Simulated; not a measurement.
# LuCd2, PBE0: a self-consistent calculation at fixed positions

Program: an electronic-structure code (development build), plane waves with its own PAW datasets. The cell is a known structure type with other elements put in, then strained and with its atoms displaced. It was generated, and needn't be a real material.

## Input

Lengths are in Å, energies in eV and positions fractional. Keys for the starting density, mixing and convergence are left out.

```yaml
crystal:
  lattice:
    - [2.463294, 4.207861, -0.034096]
    - [-2.234924, 4.076012, 0.020911]
    - [-0.040384, -0.005589, 3.396646]
  atoms:
    - { symbol: Lu, position: [0.976961, 0.984668, 0.015032] }
    - { symbol: Cd, position: [0.377279, 0.351108, 0.540614] }
    - { symbol: Cd, position: [0.653845, 0.69498, 0.501026] }
kpoints:
  mp_grid: { grid: [3, 3, 4], shift: [0, 0, 0] }
magnetization:
  spin_polarized: false
scf:
  occupations: { method: fermi_dirac, width: 0.013 }
hamiltonian:
  pseudopotentials: { kind: paw }
  xc: pbe0
basis:
  ecutwfc: 420
```

## Result

The hybrid ran on the mesh above. Its free energy and density were then corrected to a 4×5×5 mesh, by adding the change that a PBE run showed between the two meshes.

- Free energy: -31245.1084 eV per cell, -10415.0361 eV per atom (its zero depends on the PAW datasets)
- Valence electrons: 65
- k-points at the start of the run: 19
- Spin: not polarised

Electrons near each atom are the smooth valence density's integral over a sphere (radii in Å: Lu 1.40, Cd 1.40). The spheres may overlap, only waves up to 11 Å⁻¹ are summed, and the values aren't ionic charges.

| Atom | Electrons |
|---|---|
| Lu 1 | 22.81 |
| Cd 2 | 19.02 |
| Cd 3 | 18.99 |

Long-wave Fourier components of the smooth valence density, as its integral over the cell times exp(-iG·r), in electrons:

| h k l | d, Å | Re | Im |
|---|---|---|---|
| 1 0 0 | 4.182 | -0.81 | 4.95 |
| 1 1 0 | 4.137 | 7.92 | 7.65 |
| 0 1 0 | 3.987 | 4.91 | 4.06 |
| 0 0 1 | 3.396 | -10.5 | 2.06 |
| 1 0 -1 | 2.665 | 28.9 | 4.19 |
| 1 1 -1 | 2.628 | 26.5 | 3.84 |
| 1 1 1 | 2.622 | 21.2 | 0.05 |
| 0 1 1 | 2.610 | 29.1 | -3.79 |
| 1 0 1 | 2.608 | 32.9 | -3.27 |
| 0 1 -1 | 2.562 | 23.7 | 2.79 |
| 2 1 0 | 2.438 | 34.2 | -1.56 |
| 1 -1 0 | 2.346 | 35.9 | 1.72 |
| 1 2 0 | 2.322 | 33.5 | -3.33 |
| 2 0 0 | 2.091 | 9.51 | 4.37 |

This state isn't known to be the ground state.
